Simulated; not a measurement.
# Hg2Yb, a composed functional: a self-consistent calculation at fixed positions

Program: an electronic-structure code (development build), plane waves with its own PAW datasets. The cell matches entry 1523875 of the Crystallography Open Database, at 1.024 times its volume per atom.

## Input

Lengths are in Å, energies in eV and positions fractional. Keys for the starting density, mixing and convergence are left out.

```yaml
crystal:
  lattice:
    - [2.467286, 4.273465, 0.0]
    - [-2.467286, 4.273465, 0.0]
    - [0.0, 0.0, 3.561842]
  atoms:
    - { symbol: Hg, position: [0.3333, 0.3334, 0.46] }
    - { symbol: Hg, position: [0.6667, 0.6666, 0.54] }
    - { symbol: Yb, position: [0.0, 0.0, 0.0] }
kpoints:
  mp_grid: { grid: [3, 3, 3], shift: [0, 0, 0] }
magnetization:
  spin_polarized: false
scf:
  occupations: { method: gaussian, width: 0.2801 }
hamiltonian:
  pseudopotentials: { kind: paw }
  xc: { exchange: pbe, correlation: pbe, exx: { coeff: 0.357 } }
basis:
  ecutwfc: 420
```

## Result

The hybrid ran on the mesh above. Its free energy and density were then corrected to a 4×4×5 mesh, by adding the change that a PBE run showed between the two meshes.

- Free energy: -41419.5488 eV per cell, -13806.5163 eV per atom (its zero depends on the PAW datasets)
- Valence electrons: 64
- k-points at the start of the run: 10
- Spin: not polarised

Electrons near each atom are the smooth valence density's integral over a sphere (radii in Å: Hg 1.40, Yb 1.40). The spheres may overlap, only waves up to 11 Å⁻¹ are summed, and the values aren't ionic charges.

| Atom | Electrons |
|---|---|
| Hg 1 | 18.65 |
| Hg 2 | 18.65 |
| Yb 3 | 22.06 |

Long-wave Fourier components of the smooth valence density, as the integral over the cell of the density times exp(-iG·r), in electrons:

| h k l | d, Å | Re | Im |
|---|---|---|---|
| 1 0 0 | 4.274 | 3.72 | 0.00 |
| 1 1 0 | 4.274 | 3.72 | 0.00 |
| 0 1 0 | 4.274 | 3.71 | 0.00 |
| 0 0 1 | 3.562 | -9.30 | 0.00 |
| 1 0 1 | 2.736 | 21.8 | 0.00 |
| 1 0 -1 | 2.736 | 31.8 | 0.00 |
| 1 1 1 | 2.736 | 31.8 | 0.00 |
| 1 1 -1 | 2.736 | 21.8 | 0.00 |
| 0 1 1 | 2.736 | 21.9 | 0.00 |
| 0 1 -1 | 2.736 | 31.7 | 0.00 |
| 2 1 0 | 2.467 | 35.1 | 0.00 |
| 1 2 0 | 2.467 | 35.1 | 0.00 |
| 1 -1 0 | 2.467 | 35.1 | 0.00 |
| 2 0 0 | 2.137 | 4.37 | 0.00 |

This state isn't known to be the ground state.
